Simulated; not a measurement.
# LuS2Ca, PBE: a self-consistent calculation at fixed positions

Program: an electronic-structure code (development build), plane waves with its own PAW datasets. The cell is a known structure type with other elements put in, at an estimated volume. It was generated, and needn't be a real material.

## Input

Lengths are in Å, energies in eV and positions fractional. Keys for the starting density, mixing and convergence are left out.

```yaml
crystal:
  lattice:
    - [1.887706, 3.269601, 0.0]
    - [-1.887706, 3.269601, 0.0]
    - [-1.887706, 1.089864, 7.149495]
  atoms:
    - { symbol: Lu, position: [0.5, 0.0, 0.5] }
    - { symbol: S, position: [0.2305, 0.539, 0.6915] }
    - { symbol: S, position: [0.7695, 0.461, 0.3085] }
    - { symbol: Ca, position: [0.0, 0.0, 0.0] }
kpoints:
  mp_grid: { grid: [6, 6, 3], shift: [0.0, 0.5, 0.0] }
magnetization:
  spin_polarized: false
scf:
  occupations: { method: fermi_dirac }
  lower_state_search: "off"
hamiltonian:
  pseudopotentials: { kind: paw }
  xc: pbe
basis:
  ecutwfc: 420
```

## Result

- Free energy: -18360.4308 eV per cell, -4590.1077 eV per atom (its zero depends on the PAW datasets)
- Energy extrapolated to zero smearing: -18360.4023 eV per cell
- Valence electrons: 47
- k-points at the start of the run: 33
- Spin: not polarised

Electrons near each atom are the smooth valence density's integral over a sphere (radii in Å: Lu 1.40, S 1.32, Ca 1.40). The spheres may overlap, only waves up to 11 Å⁻¹ are summed, and the values aren't ionic charges.

| Atom | Electrons |
|---|---|
| Lu 1 | 23.14 |
| S 2 | 5.52 |
| S 3 | 5.52 |
| Ca 4 | 8.39 |

Long-wave Fourier components of the smooth valence density, as its integral over the cell times exp(-iG·r), in electrons:

| h k l | d, Å | Re | Im |
|---|---|---|---|
| 0 0 1 | 7.149 | -18.1 | 0.00 |
| 0 0 2 | 3.575 | 20.1 | 0.00 |
| 0 1 1 | 3.232 | -11.3 | 0.00 |
| 1 0 0 | 3.232 | -11.3 | 0.00 |
| 1 1 0 | 3.232 | -11.3 | 0.00 |
| 0 1 0 | 3.127 | 17.8 | 0.00 |
| 1 0 -1 | 3.127 | 17.8 | 0.00 |
| 1 1 1 | 3.127 | 17.8 | 0.00 |
| 0 1 2 | 2.792 | 25.9 | 0.00 |
| 1 0 1 | 2.792 | 25.8 | 0.00 |
| 1 1 -1 | 2.792 | 25.8 | 0.00 |
| 0 1 -1 | 2.600 | -8.46 | 0.00 |
| 1 1 2 | 2.600 | -8.46 | 0.00 |
| 1 0 -2 | 2.600 | -8.46 | 0.00 |

This state isn't known to be the ground state.
